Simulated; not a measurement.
# Se4ZnGa2, LDA with spin-orbit coupling: a self-consistent calculation at fixed positions

Program: an electronic-structure code (development build), plane waves with its own PAW datasets. The cell is a known structure type with other elements put in, at an estimated volume. It was generated, and needn't be a real material.

## Input

Lengths are in Å, energies in eV and positions fractional. Keys for the starting density, mixing and convergence are left out.

```yaml
crystal:
  lattice:
    - [0.0, 5.445247, 0.0]
    - [5.445247, 0.0, 0.0]
    - [2.722624, 2.722624, -5.573727]
  atoms:
    - { symbol: Se, position: [0.367, 0.407, 0.726] }
    - { symbol: Se, position: [0.593, 0.093, 0.274] }
    - { symbol: Se, position: [0.907, 0.867, 0.726] }
    - { symbol: Se, position: [0.133, 0.633, 0.274] }
    - { symbol: Zn, position: [0.0, 0.0, 0.0] }
    - { symbol: Ga, position: [0.75, 0.25, 0.5] }
    - { symbol: Ga, position: [0.5, 0.5, 0.0] }
kpoints:
  mp_grid: { grid: [4, 4, 3], shift: [0.0, 0.0, 0.0] }
magnetization:
  noncollinear: true
  spin_orbit: true
scf:
  occupations: { method: gaussian, width: 0.0186 }
hamiltonian:
  pseudopotentials: { kind: paw_fr }
  xc: lda
basis:
  ecutwfc: 420
```

## Result

- Free energy: -32198.2757 eV per cell, -4599.7537 eV per atom (its zero depends on the PAW datasets)
- Energy extrapolated to zero smearing: -32198.2757 eV per cell
- Valence electrons: 102
- k-points at the start of the run: 26
- Spin: spinor wavefunctions, with every site's spin moment under 0.01 μB

Electrons near each atom are the smooth valence density's integral over a sphere (radii in Å: Se 1.40, Zn 1.40, Ga 1.40). The spheres may overlap, only waves up to 11 Å⁻¹ are summed, and the values aren't ionic charges.

| Atom | Electrons |
|---|---|
| Se 1 | 15.04 |
| Se 2 | 15.04 |
| Se 3 | 15.04 |
| Se 4 | 15.04 |
| Zn 5 | 11.37 |
| Ga 6 | 12.13 |
| Ga 7 | 12.10 |

Long-wave Fourier components of the smooth valence density, as its integral over the cell times exp(-iG·r), in electrons:

| h k l | d, Å | Re | Im |
|---|---|---|---|
| 0 0 1 | 5.574 | 2.09 | 0.00 |
| 1 0 0 | 4.893 | -0.76 | 5.78 |
| 0 1 0 | 4.893 | -0.76 | -5.78 |
| 0 1 1 | 4.893 | -0.76 | 5.78 |
| 1 0 1 | 4.893 | -0.76 | -5.78 |
| 1 1 1 | 3.850 | 8.59 | 0.00 |
| 1 -1 0 | 3.850 | 8.59 | 0.00 |
| 1 1 0 | 3.168 | 27.4 | 43.9 |
| 1 1 2 | 3.168 | 27.4 | -43.9 |
| 1 -1 -1 | 3.168 | 27.4 | -43.9 |
| 1 -1 1 | 3.168 | 27.4 | 43.9 |
| 0 1 2 | 3.069 | -0.59 | -11.9 |
| 0 1 -1 | 3.069 | -0.59 | 11.9 |
| 1 0 2 | 3.069 | -0.59 | 11.9 |

This state isn't known to be the ground state.
